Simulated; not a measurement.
# Zn2Cr4Te8, a composed functional: a self-consistent calculation at fixed positions

Program: an electronic-structure code (development build), plane waves with its own PAW datasets. The cell is a known structure type with other elements put in, at an estimated volume. It was generated, and needn't be a real material.

## Input

Lengths are in Å, energies in eV and positions fractional. Keys for the starting density, mixing and convergence are left out.

```yaml
crystal:
  lattice:
    - [0.0, 5.52405276, 5.52405276]
    - [5.52405276, 0.0, 5.52405276]
    - [5.52405276, 5.52405276, 0.0]
  atoms:
    - { symbol: Zn, position: [0.0, 0.0, 0.0] }
    - { symbol: Zn, position: [0.25, 0.25, 0.25] }
    - { symbol: Cr, position: [0.625, 0.625, 0.625] }
    - { symbol: Cr, position: [0.125, 0.625, 0.625] }
    - { symbol: Cr, position: [0.625, 0.625, 0.125] }
    - { symbol: Cr, position: [0.625, 0.125, 0.625] }
    - { symbol: Te, position: [0.375, 0.375, 0.375] }
    - { symbol: Te, position: [0.375, 0.875, 0.875] }
    - { symbol: Te, position: [0.375, 0.375, 0.875] }
    - { symbol: Te, position: [0.875, 0.375, 0.875] }
    - { symbol: Te, position: [0.875, 0.375, 0.375] }
    - { symbol: Te, position: [0.875, 0.875, 0.875] }
    - { symbol: Te, position: [0.375, 0.875, 0.375] }
    - { symbol: Te, position: [0.875, 0.875, 0.375] }
kpoints:
  mp_grid: { grid: [3, 3, 3], shift: [0.0, 0.0, 0.0] }
magnetization:
  spin_polarized: false
scf:
  occupations: { method: fermi_dirac, width: 0.0869 }
  lower_state_search: "off"
hamiltonian:
  pseudopotentials: { kind: paw }
  xc: { exchange: r2scan, correlation: pbesol }
basis:
  ecutwfc: 500
```

## Result

- Free energy: -76238.2506 eV per cell, -5445.5893 eV per atom (its zero depends on the PAW datasets)
- Energy extrapolated to zero smearing: -76237.9959 eV per cell
- Valence electrons: 208
- k-points at the start of the run: 4
- Spin: not polarised

Electrons near each atom are the smooth valence density's integral over a sphere (radii in Å: Zn 1.40, Cr 1.40, Te 1.40). The spheres may overlap, only waves up to 11 Å⁻¹ are summed, and the values aren't ionic charges.

| Atom | Electrons |
|---|---|
| Zn 1 | 11.94 |
| Zn 2 | 11.94 |
| Cr 3 | 13.08 |
| Cr 4 | 13.08 |
| Cr 5 | 13.08 |
| Cr 6 | 13.08 |
| Te 7 | 14.26 |
| Te 8 | 14.26 |
| Te 9 | 14.26 |
| Te 10 | 14.26 |
| Te 11 | 14.26 |
| Te 12 | 14.26 |
| Te 13 | 14.26 |
| Te 14 | 14.26 |

Long-wave Fourier components of the smooth valence density, as its integral over the cell times exp(-iG·r), in electrons:

| h k l | d, Å | Re | Im |
|---|---|---|---|
| 0 0 1 | 6.379 | -6.97 | 6.97 |
| 0 1 0 | 6.379 | -6.97 | 6.97 |
| 1 0 0 | 6.379 | -6.97 | 6.97 |
| 1 1 1 | 6.379 | -6.97 | -6.97 |
| 0 1 -1 | 3.906 | 19.0 | 0.00 |
| 1 0 -1 | 3.906 | 19.0 | 0.00 |
| 1 1 2 | 3.906 | 19.0 | 0.00 |
| 1 2 1 | 3.906 | 19.0 | 0.00 |
| 1 -1 0 | 3.906 | 19.0 | 0.00 |
| 2 1 1 | 3.906 | 19.0 | 0.00 |
| 0 1 2 | 3.331 | 23.0 | 23.0 |
| 0 2 1 | 3.331 | 23.0 | 23.0 |
| 1 0 2 | 3.331 | 23.0 | 23.0 |
| 1 1 -1 | 3.331 | 23.0 | -23.0 |

This state isn't known to be the ground state.
